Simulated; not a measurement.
# Rh3LuBTlI, r2SCAN: a self-consistent calculation at fixed positions

Program: an electronic-structure code (development build), plane waves with its own PAW datasets. The cell is a stack of two films. It was generated, and needn't be a real material.

## Input

Lengths are in Å, energies in eV and positions fractional. Keys for the starting density, mixing and convergence are left out.

```yaml
crystal:
  lattice:
    - [4.115005, 0.01316, 0.026382]
    - [0.01316, 4.139237, -0.00214]
    - [0.058116, -0.004713, 9.103351]
  atoms:
    - { symbol: Rh, position: [0.233236, 0.961943, 0.330903] }
    - { symbol: Rh, position: [0.270419, 0.432537, 0.110329] }
    - { symbol: Rh, position: [0.72462, 0.471891, 0.328606] }
    - { symbol: Lu, position: [0.725613, 0.936917, 0.110232] }
    - { symbol: B, position: [0.263076, 0.433971, 0.330919] }
    - { symbol: Tl, position: [0.017519, 0.170275, 0.81734] }
    - { symbol: I, position: [0.511052, 0.672803, 0.591046] }
kpoints:
  mp_grid: { grid: [5, 4, 2], shift: [0.5, 0.0, 0.0] }
magnetization:
  spin_polarized: false
scf:
  occupations: { method: fermi_dirac }
  lower_state_search: "off"
hamiltonian:
  pseudopotentials: { kind: paw }
  xc: r2scan
basis:
  ecutwfc: 500
```

## Result

- Free energy: -53133.9971 eV per cell, -7590.5710 eV per atom (its zero depends on the PAW datasets)
- Energy extrapolated to zero smearing: -53133.9312 eV per cell
- Valence electrons: 109
- k-points at the start of the run: 22
- Spin: not polarised

Electrons near each atom are the smooth valence density's integral over a sphere (radii in Å: Rh 1.40, Lu 1.40, B 1.15, Tl 1.40, I 1.40). The spheres may overlap, only waves up to 11 Å⁻¹ are summed, and the values aren't ionic charges.

| Atom | Electrons |
|---|---|
| Rh 1 | 16.49 |
| Rh 2 | 16.43 |
| Rh 3 | 16.60 |
| Lu 4 | 22.94 |
| B 5 | 3.51 |
| Tl 6 | 11.19 |
| I 7 | 15.08 |

Long-wave Fourier components of the smooth valence density, as its integral over the cell times exp(-iG·r), in electrons:

| h k l | d, Å | Re | Im |
|---|---|---|---|
| 0 0 1 | 9.103 | 5.35 | -36.6 |
| 0 0 2 | 4.551 | -10.6 | -13.9 |
| 0 1 0 | 4.139 | 2.92 | 5.45 |
| 1 0 0 | 4.115 | -9.22 | 4.49 |
| 0 1 -1 | 3.769 | 9.36 | -8.53 |
| 1 0 1 | 3.768 | 13.3 | 9.86 |
| 0 1 1 | 3.766 | 14.3 | -11.9 |
| 1 0 -1 | 3.732 | 7.21 | 0.09 |
| 1 0 2 | 3.072 | -0.30 | 20.5 |
| 0 1 -2 | 3.064 | -17.1 | 8.23 |
| 0 1 2 | 3.061 | 12.9 | 8.04 |
| 0 0 3 | 3.034 | 4.01 | -14.9 |
| 1 0 -2 | 3.033 | -17.9 | -15.4 |
| 1 1 0 | 2.928 | 1.25 | -9.32 |

This state isn't known to be the ground state.
